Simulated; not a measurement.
# H4Se4Li4, PBE with spin-orbit coupling: a self-consistent calculation at fixed positions

Program: an electronic-structure code (development build), plane waves with its own PAW datasets. The cell is a known structure type with other elements put in, then strained and with its atoms displaced. It was generated, and needn't be a real material.

## Input

Lengths are in Å, energies in eV and positions fractional. Keys for the starting density, mixing and convergence are left out.

```yaml
crystal:
  lattice:
    - [6.488242, -0.074185, 0.020527]
    - [-0.047508, 4.094875, -0.04202]
    - [0.02615, -0.083589, 8.124281]
  atoms:
    - { symbol: H, position: [0.00138, 0.986172, 0.436738] }
    - { symbol: H, position: [0.002065, 0.019482, 0.938122] }
    - { symbol: H, position: [0.504577, 0.11178, 0.000405] }
    - { symbol: H, position: [0.507652, 0.877437, 0.499] }
    - { symbol: Se, position: [0.503495, 0.473515, 0.989634] }
    - { symbol: Se, position: [0.498521, 0.520922, 0.496864] }
    - { symbol: Se, position: [0.004445, 0.998053, 0.272823] }
    - { symbol: Se, position: [0.014908, 0.01409, 0.76311] }
    - { symbol: Li, position: [0.246863, 0.488574, 0.755271] }
    - { symbol: Li, position: [0.748348, 0.501263, 0.247638] }
    - { symbol: Li, position: [0.752134, 0.498849, 0.755362] }
    - { symbol: Li, position: [0.252249, 0.487695, 0.252254] }
kpoints:
  mp_grid: { grid: [3, 5, 3], shift: [0.0, 0.0, 0.5] }
magnetization:
  noncollinear: true
  spin_orbit: true
scf:
  occupations: { method: fermi_dirac }
hamiltonian:
  pseudopotentials: { kind: paw_fr }
  xc: pbe
basis:
  ecutwfc: 420
```

## Result

- Free energy: -22766.5406 eV per cell, -1897.2117 eV per atom (its zero depends on the PAW datasets)
- Energy extrapolated to zero smearing: -22766.5406 eV per cell
- Valence electrons: 80
- k-points at the start of the run: 23
- Spin: spinor wavefunctions, with every site's spin moment under 0.01 μB

Electrons near each atom are the smooth valence density's integral over a sphere (radii in Å: H 0.66, Se 1.40, Li 1.40). The spheres may overlap, only waves up to 11 Å⁻¹ are summed, and the values aren't ionic charges.

| Atom | Electrons |
|---|---|
| H 1 | 0.83 |
| H 2 | 0.73 |
| H 3 | 0.68 |
| H 4 | 0.70 |
| Se 5 | 15.23 |
| Se 6 | 15.25 |
| Se 7 | 15.37 |
| Se 8 | 15.29 |
| Li 9 | 2.79 |
| Li 10 | 2.69 |
| Li 11 | 2.69 |
| Li 12 | 2.71 |

Long-wave Fourier components of the smooth valence density, as its integral over the cell times exp(-iG·r), in electrons:

| h k l | d, Å | Re | Im |
|---|---|---|---|
| 0 0 1 | 8.123 | -0.78 | 0.77 |
| 1 0 0 | 6.487 | -0.03 | -1.55 |
| 1 0 1 | 5.084 | 0.09 | -0.04 |
| 1 0 -1 | 5.054 | -1.70 | 0.89 |
| 0 1 0 | 4.093 | -5.96 | -1.74 |
| 0 0 2 | 4.061 | -5.69 | 9.37 |
| 0 1 -1 | 3.686 | -2.27 | -4.38 |
| 0 1 1 | 3.626 | 0.75 | -5.40 |
| 1 -1 0 | 3.498 | 48.3 | -1.03 |
| 1 0 2 | 3.452 | -46.8 | 5.98 |
| 1 0 -2 | 3.433 | -47.4 | -2.71 |
| 1 1 0 | 3.426 | 47.0 | -2.10 |
| 2 0 0 | 3.243 | 40.2 | -3.19 |
| 1 -1 1 | 3.237 | -1.13 | -4.17 |

This state isn't known to be the ground state.
